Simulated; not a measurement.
# Ge2Fe4O7, PBE: a self-consistent calculation at fixed positions

Program: an electronic-structure code (development build), plane waves with its own PAW datasets. The cell is a crystal's, with a point defect. It was generated, and needn't be a real material.

## Input

Lengths are in Å, energies in eV and positions fractional. Keys for the starting density, mixing and convergence are left out.

```yaml
crystal:
  lattice:
    - [0.004128, 4.274558, 4.286902]
    - [4.274777, 0.003003, 4.288027]
    - [4.280312, 4.281218, -0.002531]
  atoms:
    - { symbol: Ge, position: [0.156237, 0.104307, 0.12631] }
    - { symbol: Ge, position: [0.866483, 0.876305, 0.886458] }
    - { symbol: Fe, position: [0.501074, 0.461104, 0.510844], spin: 4.0 }
    - { symbol: Fe, position: [0.979506, 0.494082, 0.522801], spin: 4.0 }
    - { symbol: Fe, position: [0.502959, 0.481811, 0.020141], spin: 4.0 }
    - { symbol: Fe, position: [0.490783, 0.997385, 0.50849], spin: 4.0 }
    - { symbol: O, position: [0.243126, 0.237357, 0.24559] }
    - { symbol: O, position: [0.247218, 0.751832, 0.726537] }
    - { symbol: O, position: [0.25183, 0.265554, 0.755606] }
    - { symbol: O, position: [0.751868, 0.250467, 0.754747] }
    - { symbol: O, position: [0.771249, 0.259127, 0.231728] }
    - { symbol: O, position: [0.266336, 0.743047, 0.243139] }
    - { symbol: O, position: [0.756884, 0.773044, 0.237472] }
kpoints:
  mp_grid: { grid: [4, 4, 4], shift: [0.0, 0.0, 0.5] }
magnetization:
  spin_polarized: true
scf:
  occupations: { method: fermi_dirac }
hamiltonian:
  pseudopotentials: { kind: paw }
  xc: pbe
total_charge: -2
basis:
  ecutwfc: 420
```

## Result

- Free energy: -30457.6646 eV per cell, -2342.8973 eV per atom (its zero depends on the PAW datasets)
- Energy extrapolated to zero smearing: -30457.5598 eV per cell
- Valence electrons: 136
- k-points at the start of the run: 32
- Spin: collinear
- Total spin moment of the cell: about 14.0 μB

Electrons near each atom are the smooth valence density's integral over a sphere (radii in Å: Ge 1.40, Fe 1.40, O 0.95). The spheres may overlap, only waves up to 11 Å⁻¹ are summed, and the values aren't ionic charges. The spin moments are the program's own, from other spheres that don't overlap.

| Atom | Electrons | Spin moment, μB |
|---|---|---|
| Ge 1 | 14.71 | 0.00 |
| Ge 2 | 14.10 | 0.01 |
| Fe 3 | 15.78 | 3.02 |
| Fe 4 | 15.48 | 2.95 |
| Fe 5 | 15.57 | 3.02 |
| Fe 6 | 15.47 | 3.03 |
| O 7 | 5.84 | 0.10 |
| O 8 | 5.70 | 0.12 |
| O 9 | 5.78 | 0.12 |
| O 10 | 5.77 | 0.13 |
| O 11 | 5.71 | 0.13 |
| O 12 | 5.76 | 0.08 |
| O 13 | 5.78 | 0.10 |

Long-wave Fourier components of the smooth valence density, as its integral over the cell times exp(-iG·r), in electrons:

| h k l | d, Å | Re | Im |
|---|---|---|---|
| 0 0 1 | 4.948 | -9.50 | -4.03 |
| 1 1 1 | 4.944 | 8.78 | 4.00 |
| 0 1 0 | 4.939 | -9.30 | -9.37 |
| 1 0 0 | 4.938 | -12.7 | -4.91 |
| 1 1 0 | 4.289 | 3.67 | 0.86 |
| 1 0 1 | 4.276 | 3.11 | 2.35 |
| 0 1 1 | 4.276 | 7.00 | -0.63 |
| 0 1 -1 | 3.030 | 14.3 | 3.92 |
| 1 0 -1 | 3.028 | 15.1 | -1.26 |
| 1 2 1 | 3.027 | -24.3 | 6.22 |
| 1 1 2 | 3.027 | -23.5 | 1.31 |
| 2 1 1 | 3.027 | -23.6 | 8.37 |
| 1 -1 0 | 3.020 | 13.8 | -6.76 |
| 1 1 -1 | 2.586 | 32.4 | 0.03 |

This state isn't known to be the ground state.
